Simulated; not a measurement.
# ZnPdF3, PBE: a self-consistent calculation at fixed positions

Program: an electronic-structure code (development build), plane waves with its own PAW datasets. The cell is a known structure type with other elements put in, then strained and with its atoms displaced. It was generated, and needn't be a real material.

## Input

Lengths are in Å, energies in eV and positions fractional. Keys for the starting density, mixing and convergence are left out.

```yaml
crystal:
  lattice:
    - [3.824241, -0.035136, -0.008029]
    - [-0.035136, 3.840746, -0.027735]
    - [-0.008029, -0.027735, 3.880737]
  atoms:
    - { symbol: Zn, position: [0.504566, 0.501963, 0.514967] }
    - { symbol: Pd, position: [0.014235, 0.999471, 0.013921] }
    - { symbol: F, position: [0.477414, 0.488943, 0.979216] }
    - { symbol: F, position: [0.998143, 0.485261, 0.498419] }
    - { symbol: F, position: [0.46824, 0.99175, 0.504568] }
kpoints:
  mp_grid: { grid: [5, 5, 5], shift: [0.5, 0.0, 0.0] }
magnetization:
  spin_polarized: false
scf:
  occupations: { method: fermi_dirac }
  lower_state_search: "off"
hamiltonian:
  pseudopotentials: { kind: paw }
  xc: pbe
basis:
  ecutwfc: 420
```

## Result

- Free energy: -12714.6446 eV per cell, -2542.9289 eV per atom (its zero depends on the PAW datasets)
- Energy extrapolated to zero smearing: -12714.5211 eV per cell
- Valence electrons: 51
- k-points at the start of the run: 63
- Spin: not polarised

Electrons near each atom are the smooth valence density's integral over a sphere (radii in Å: Zn 1.40, Pd 1.40, F 0.96). The spheres may overlap, only waves up to 11 Å⁻¹ are summed, and the values aren't ionic charges.

| Atom | Electrons |
|---|---|
| Zn 1 | 12.56 |
| Pd 2 | 16.72 |
| F 3 | 6.76 |
| F 4 | 6.75 |
| F 5 | 6.75 |

Long-wave Fourier components of the smooth valence density, as its integral over the cell times exp(-iG·r), in electrons:

| h k l | d, Å | Re | Im |
|---|---|---|---|
| 0 0 1 | 3.880 | -1.89 | 0.60 |
| 0 1 0 | 3.840 | -1.81 | -0.50 |
| 1 0 0 | 3.824 | -1.72 | -2.92 |
| 0 1 -1 | 2.749 | 13.6 | 1.97 |
| 1 -1 0 | 2.735 | 13.6 | -1.10 |
| 1 0 -1 | 2.730 | 13.4 | 1.61 |
| 1 0 1 | 2.718 | 13.4 | -3.50 |
| 0 1 1 | 2.710 | 13.5 | -2.37 |
| 1 1 0 | 2.685 | 13.5 | -1.98 |
| 1 -1 1 | 2.243 | 14.9 | 0.32 |
| 1 -1 -1 | 2.228 | 14.9 | -0.48 |
| 1 1 -1 | 2.222 | 14.8 | 1.64 |
| 1 1 1 | 2.195 | 14.3 | 2.40 |
| 0 0 2 | 1.940 | 24.8 | -1.59 |

This state isn't known to be the ground state.
